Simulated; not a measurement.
# Sr2Fe2N6Li6, a composed functional: a self-consistent calculation at fixed positions

Program: an electronic-structure code (development build), plane waves with its own PAW datasets. The cell is a known structure type with other elements put in, at an estimated volume. It was generated, and needn't be a real material.

## Input

Lengths are in Å, energies in eV and positions fractional. Keys for the starting density, mixing and convergence are left out.

```yaml
crystal:
  lattice:
    - [5.896232, 0.0, 0.0]
    - [-2.948116, 5.106294, 0.0]
    - [-2.948116, 1.702098, 6.402429]
  atoms:
    - { symbol: Sr, position: [0.33731, 0.66269, 0.01193] }
    - { symbol: Sr, position: [0.66269, 0.33731, 0.98807] }
    - { symbol: Fe, position: [0.06643, 0.93357, 0.19929] }
    - { symbol: Fe, position: [0.93357, 0.06643, 0.80071] }
    - { symbol: "N", position: [0.20767, 0.09463, 0.73081] }
    - { symbol: "N", position: [0.90537, 0.38223, 0.73081] }
    - { symbol: "N", position: [0.61777, 0.79233, 0.73081] }
    - { symbol: "N", position: [0.79233, 0.90537, 0.26919] }
    - { symbol: "N", position: [0.09463, 0.61777, 0.26919] }
    - { symbol: "N", position: [0.38223, 0.20767, 0.26919] }
    - { symbol: Li, position: [0.2349, 0.523, 0.6079] }
    - { symbol: Li, position: [0.477, 0.104, 0.6079] }
    - { symbol: Li, position: [0.896, 0.7651, 0.6079] }
    - { symbol: Li, position: [0.7651, 0.477, 0.3921] }
    - { symbol: Li, position: [0.523, 0.896, 0.3921] }
    - { symbol: Li, position: [0.104, 0.2349, 0.3921] }
kpoints:
  mp_grid: { grid: [4, 4, 3], shift: [0.5, 0.5, 0.5] }
magnetization:
  spin_polarized: false
scf:
  occupations: { method: fermi_dirac, width: 0.0405 }
  lower_state_search: "off"
hamiltonian:
  pseudopotentials: { kind: paw }
  xc: { exchange: r2scan, correlation: pbe }
basis:
  ecutwfc: 500
```

## Result

- Free energy: -19628.0324 eV per cell, -1226.7520 eV per atom (its zero depends on the PAW datasets)
- Energy extrapolated to zero smearing: -19628.0020 eV per cell
- Valence electrons: 100
- k-points at the start of the run: 24
- Spin: not polarised

Electrons near each atom are the smooth valence density's integral over a sphere (radii in Å: Sr 1.40, Fe 1.40, N 1.02, Li 1.40). The spheres may overlap, only waves up to 11 Å⁻¹ are summed, and the values aren't ionic charges.

| Atom | Electrons |
|---|---|
| Sr 1 | 8.12 |
| Sr 2 | 8.12 |
| Fe 3 | 16.88 |
| Fe 4 | 16.88 |
| N 5 | 4.86 |
| N 6 | 4.86 |
| N 7 | 4.86 |
| N 8 | 4.86 |
| N 9 | 4.86 |
| N 10 | 4.86 |
| Li 11 | 3.26 |
| Li 12 | 3.26 |
| Li 13 | 3.26 |
| Li 14 | 3.26 |
| Li 15 | 3.26 |
| Li 16 | 3.26 |

Long-wave Fourier components of the smooth valence density, as its integral over the cell times exp(-iG·r), in electrons:

| h k l | d, Å | Re | Im |
|---|---|---|---|
| 0 0 1 | 6.402 | 9.81 | 0.00 |
| 0 1 0 | 4.935 | 20.6 | 0.00 |
| 1 0 0 | 4.935 | 20.6 | 0.00 |
| 1 -1 -1 | 4.935 | 20.6 | 0.00 |
| 1 0 -1 | 4.509 | 12.8 | 0.00 |
| 1 -1 0 | 4.509 | 12.8 | 0.00 |
| 0 1 1 | 4.509 | 12.8 | 0.00 |
| 0 1 -1 | 3.498 | -9.53 | 0.00 |
| 1 0 1 | 3.498 | -9.53 | 0.00 |
| 1 -1 -2 | 3.498 | -9.53 | 0.00 |
| 0 0 2 | 3.201 | -27.8 | 0.00 |
| 0 1 2 | 3.070 | -15.9 | 0.00 |
| 1 0 -2 | 3.070 | -15.9 | 0.00 |
| 1 -1 1 | 3.070 | -15.9 | 0.00 |

This state isn't known to be the ground state.
